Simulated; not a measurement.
# GaHGeCa, PBE: a self-consistent calculation at fixed positions

Program: an electronic-structure code (development build), plane waves with its own PAW datasets. The cell is strained, with displaced atoms. It was generated, and needn't be a real material.

## Input

Lengths are in Å, energies in eV and positions fractional. Keys for the starting density, mixing and convergence are left out.

```yaml
crystal:
  lattice:
    - [2.0938, 3.626364, -0.005034]
    - [-2.097144, 3.628294, 0.002394]
    - [-0.008588, -0.001763, 4.852994]
  atoms:
    - { symbol: Ga, position: [0.663425, 0.669148, 0.571226] }
    - { symbol: H, position: [0.676702, 0.663519, 0.927865] }
    - { symbol: Ge, position: [0.33614, 0.331912, 0.42862] }
    - { symbol: Ca, position: [0.997098, 0.998223, 0.00243] }
kpoints:
  mp_grid: { grid: [5, 5, 4], shift: [0.0, 0.5, 0.0] }
magnetization:
  spin_polarized: false
scf:
  occupations: { method: fermi_dirac }
  lower_state_search: "off"
hamiltonian:
  pseudopotentials: { kind: paw }
  xc: pbe
basis:
  ecutwfc: 420
```

## Result

- Free energy: -9912.4635 eV per cell, -2478.1159 eV per atom (its zero depends on the PAW datasets)
- Energy extrapolated to zero smearing: -9912.4630 eV per cell
- Valence electrons: 38
- k-points at the start of the run: 51
- Spin: not polarised

Electrons near each atom are the smooth valence density's integral over a sphere (radii in Å: Ga 1.40, H 0.66, Ge 1.40, Ca 1.40). The spheres may overlap, only waves up to 11 Å⁻¹ are summed, and the values aren't ionic charges.

| Atom | Electrons |
|---|---|
| Ga 1 | 12.27 |
| H 2 | 0.68 |
| Ge 3 | 13.08 |
| Ca 4 | 8.42 |

Long-wave Fourier components of the smooth valence density, as its integral over the cell times exp(-iG·r), in electrons:

| h k l | d, Å | Re | Im |
|---|---|---|---|
| 0 0 1 | 4.853 | -12.4 | -0.14 |
| 0 1 0 | 3.630 | -4.17 | 0.10 |
| 1 0 0 | 3.627 | -4.66 | 0.14 |
| 1 1 0 | 3.627 | -4.29 | 0.23 |
| 0 1 1 | 2.911 | 5.99 | 0.94 |
| 1 0 -1 | 2.910 | 20.9 | 1.19 |
| 1 1 -1 | 2.906 | 6.06 | -0.71 |
| 1 1 1 | 2.904 | 20.5 | -0.94 |
| 0 1 -1 | 2.903 | 20.4 | 1.09 |
| 1 0 1 | 2.901 | 6.58 | 1.03 |
| 0 0 2 | 2.426 | 15.2 | 0.65 |
| 1 -1 0 | 2.095 | 19.0 | 0.04 |
| 1 2 0 | 2.095 | 19.0 | 0.07 |
| 2 1 0 | 2.094 | 19.0 | 0.11 |

This state isn't known to be the ground state.
